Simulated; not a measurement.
# Re2Ag2O8, r2SCAN: a self-consistent calculation at fixed positions

Program: an electronic-structure code (development build), plane waves with its own PAW datasets. The cell is strained, with displaced atoms. It was generated, and needn't be a real material.

## Input

Lengths are in Å, energies in eV and positions fractional. Keys for the starting density, mixing and convergence are left out.

```yaml
crystal:
  lattice:
    - [-0.012339, 5.394044, -0.015104]
    - [5.578892, -0.012339, 0.010371]
    - [2.771893, 2.70743, -6.010771]
  atoms:
    - { symbol: Re, position: [0.363547, 0.124624, 0.754987] }
    - { symbol: Re, position: [0.634021, 0.878804, 0.243334] }
    - { symbol: Ag, position: [0.117334, 0.377227, 0.253026] }
    - { symbol: Ag, position: [0.860784, 0.620187, 0.748747] }
    - { symbol: O, position: [0.438122, 0.280742, 0.916405] }
    - { symbol: O, position: [0.753361, 0.649632, 0.42703] }
    - { symbol: O, position: [0.164763, 0.809967, 0.903994] }
    - { symbol: O, position: [0.30512, 0.929228, 0.417702] }
    - { symbol: O, position: [0.582111, 0.733698, 0.073952] }
    - { symbol: O, position: [0.237728, 0.340387, 0.596495] }
    - { symbol: O, position: [0.844453, 0.193569, 0.07522] }
    - { symbol: O, position: [0.680795, 0.070002, 0.580626] }
kpoints:
  mp_grid: { grid: [4, 4, 3], shift: [0.0, 0.0, 0.5] }
magnetization:
  spin_polarized: false
scf:
  occupations: { method: fermi_dirac }
  lower_state_search: "off"
hamiltonian:
  pseudopotentials: { kind: paw }
  xc: r2scan
basis:
  ecutwfc: 500
```

## Result

- Free energy: -41513.2602 eV per cell, -3459.4384 eV per atom (its zero depends on the PAW datasets)
- Energy extrapolated to zero smearing: -41513.2602 eV per cell
- Valence electrons: 116
- k-points at the start of the run: 26
- Spin: not polarised

Electrons near each atom are the smooth valence density's integral over a sphere (radii in Å: Re 1.40, Ag 1.40, O 0.95). The spheres may overlap, only waves up to 11 Å⁻¹ are summed, and the values aren't ionic charges.

| Atom | Electrons |
|---|---|
| Re 1 | 15.38 |
| Re 2 | 14.93 |
| Ag 3 | 17.70 |
| Ag 4 | 17.73 |
| O 5 | 5.66 |
| O 6 | 5.71 |
| O 7 | 5.75 |
| O 8 | 5.63 |
| O 9 | 5.68 |
| O 10 | 5.86 |
| O 11 | 5.71 |
| O 12 | 5.68 |

Long-wave Fourier components of the smooth valence density, as the integral over the cell of the density times exp(-iG·r), in electrons:

| h k l | d, Å | Re | Im |
|---|---|---|---|
| 0 0 1 | 6.008 | 0.51 | 1.62 |
| 0 1 0 | 5.067 | -0.93 | -0.51 |
| 0 1 1 | 5.053 | -0.13 | -0.80 |
| 1 0 1 | 4.931 | 0.06 | -1.05 |
| 1 0 0 | 4.911 | -0.36 | 1.70 |
| 1 -1 0 | 3.886 | 1.17 | -0.36 |
| 1 1 1 | 3.869 | 1.98 | 0.57 |
| 1 -1 1 | 3.273 | 45.0 | 2.78 |
| 0 1 -1 | 3.260 | 0.26 | 0.37 |
| 1 1 2 | 3.255 | 46.0 | 3.04 |
| 1 -1 -1 | 3.253 | -45.7 | -1.25 |
| 1 1 0 | 3.251 | -44.7 | -2.48 |
| 0 1 2 | 3.248 | 1.12 | 0.40 |
| 1 0 2 | 3.224 | -0.04 | 1.40 |

This state isn't known to be the ground state.
